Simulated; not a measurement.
# PtMnSb, a composed functional: a self-consistent calculation at fixed positions

Program: an electronic-structure code (development build), plane waves with its own PAW datasets. The cell matches entry 1538786 of the Crystallography Open Database, at 1.034 times its volume per atom.

## Input

Lengths are in Å, energies in eV and positions fractional. Keys for the starting density, mixing and convergence are left out.

```yaml
crystal:
  lattice:
    - [0.0, 3.134621, 3.134621]
    - [3.134621, 0.0, 3.134621]
    - [3.134621, 3.134621, 0.0]
  atoms:
    - { symbol: Pt, position: [0.25, 0.25, 0.25] }
    - { symbol: Mn, position: [0.0, 0.0, 0.0] }
    - { symbol: Sb, position: [0.5, 0.5, 0.5] }
kpoints:
  mp_grid: { grid: [3, 3, 3], shift: [0, 0, 0] }
magnetization:
  spin_polarized: false
scf:
  occupations: { method: gaussian, width: 0.0607 }
hamiltonian:
  pseudopotentials: { kind: paw }
  xc:
    exchange: pbe
    correlation: pbe
    exx: [{ coeff: 0.204, omega: 0.925 }, { coeff: 0.098 }]
basis:
  ecutwfc: 420
```

## Result

The hybrid ran on the mesh above. Its free energy and density were then corrected to a 5×5×5 mesh, by adding the change that a PBE run showed between the two meshes.

- Free energy: -22907.2683 eV per cell, -7635.7561 eV per atom (its zero depends on the PAW datasets)
- Valence electrons: 48
- k-points at the start of the run: 4
- Spin: not polarised

Electrons near each atom are the smooth valence density's integral over a sphere (radii in Å: Pt 1.40, Mn 1.40, Sb 1.40). The spheres may overlap, only waves up to 11 Å⁻¹ are summed, and the values aren't ionic charges.

| Atom | Electrons |
|---|---|
| Pt 1 | 17.13 |
| Mn 2 | 14.18 |
| Sb 3 | 13.16 |

Long-wave Fourier components of the smooth valence density, as its integral over the cell times exp(-iG·r), in electrons:

| h k l | d, Å | Re | Im |
|---|---|---|---|
| 0 0 1 | 3.619 | 1.32 | -12.6 |
| 0 1 0 | 3.619 | 1.32 | -12.6 |
| 1 0 0 | 3.619 | 1.32 | -12.6 |
| 1 1 1 | 3.619 | 1.32 | 12.6 |
| 0 1 1 | 3.135 | 8.54 | 0.00 |
| 1 0 1 | 3.135 | 8.54 | 0.00 |
| 1 1 0 | 3.135 | 8.54 | 0.00 |
| 0 1 -1 | 2.216 | 22.3 | 0.00 |
| 1 0 -1 | 2.216 | 22.3 | 0.00 |
| 1 1 2 | 2.216 | 22.3 | 0.00 |
| 1 2 1 | 2.216 | 22.3 | 0.00 |
| 1 -1 0 | 2.216 | 22.3 | 0.00 |
| 2 1 1 | 2.216 | 22.3 | 0.00 |
| 0 1 2 | 1.890 | 1.66 | 5.57 |

This state isn't known to be the ground state.
